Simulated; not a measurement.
# Lu2Se4, PBE with spin-orbit coupling: a self-consistent calculation at fixed positions

Program: an electronic-structure code (development build), plane waves with its own PAW datasets. The cell is a known structure type with other elements put in, at an estimated volume. It was generated, and needn't be a real material.

## Input

Lengths are in Å, energies in eV and positions fractional. Keys for the starting density, mixing and convergence are left out.

```yaml
crystal:
  lattice:
    - [3.671215, 0.0, 0.0]
    - [-1.835607, 3.179371, 0.0]
    - [0.0, 0.0, 19.660178]
  atoms:
    - { symbol: Lu, position: [0.6667, 0.3333, 0.25] }
    - { symbol: Lu, position: [0.3333, 0.6667, 0.75] }
    - { symbol: Se, position: [0.0, 0.0, 0.1635] }
    - { symbol: Se, position: [0.0, 0.0, 0.3365] }
    - { symbol: Se, position: [0.0, 0.0, 0.6635] }
    - { symbol: Se, position: [0.0, 0.0, 0.8365] }
kpoints:
  mp_grid: { grid: [6, 6, 1], shift: [0.0, 0.0, 0.5] }
magnetization:
  noncollinear: true
  spin_orbit: true
scf:
  occupations: { method: fermi_dirac }
hamiltonian:
  pseudopotentials: { kind: paw_fr }
  xc: pbe
basis:
  ecutwfc: 420
```

## Result

- Free energy: -51382.0698 eV per cell, -8563.6783 eV per atom (its zero depends on the PAW datasets)
- Energy extrapolated to zero smearing: -51381.9270 eV per cell
- Valence electrons: 114
- k-points at the start of the run: 13
- Spin: spinor wavefunctions, with every site's spin moment under 0.01 μB

Electrons near each atom are the smooth valence density's integral over a sphere (radii in Å: Lu 1.40, Se 1.40). The spheres may overlap, only waves up to 11 Å⁻¹ are summed, and the values aren't ionic charges.

| Atom | Electrons |
|---|---|
| Lu 1 | 23.08 |
| Lu 2 | 23.08 |
| Se 3 | 15.03 |
| Se 4 | 15.03 |
| Se 5 | 15.03 |
| Se 6 | 15.03 |

Long-wave Fourier components of the smooth valence density, as its integral over the cell times exp(-iG·r), in electrons:

| h k l | d, Å | Re | Im |
|---|---|---|---|
| 0 0 2 | 9.830 | -76.2 | 0.00 |
| 0 0 4 | 4.915 | 11.4 | 0.00 |
| 0 0 6 | 3.277 | 9.74 | 0.00 |
| 1 0 0 | 3.179 | 27.5 | 0.00 |
| 0 1 0 | 3.179 | 27.5 | 0.00 |
| 1 -1 0 | 3.179 | 27.5 | 0.00 |
| 0 1 1 | 3.139 | -30.6 | 0.00 |
| 0 1 -1 | 3.139 | 30.6 | 0.00 |
| 1 0 1 | 3.139 | 30.6 | 0.00 |
| 1 0 -1 | 3.139 | -30.6 | 0.00 |
| 1 -1 1 | 3.139 | -30.6 | 0.00 |
| 1 -1 -1 | 3.139 | 30.6 | 0.00 |
| 0 1 2 | 3.025 | -3.30 | 0.00 |
| 0 1 -2 | 3.025 | -3.30 | 0.00 |

This state isn't known to be the ground state.
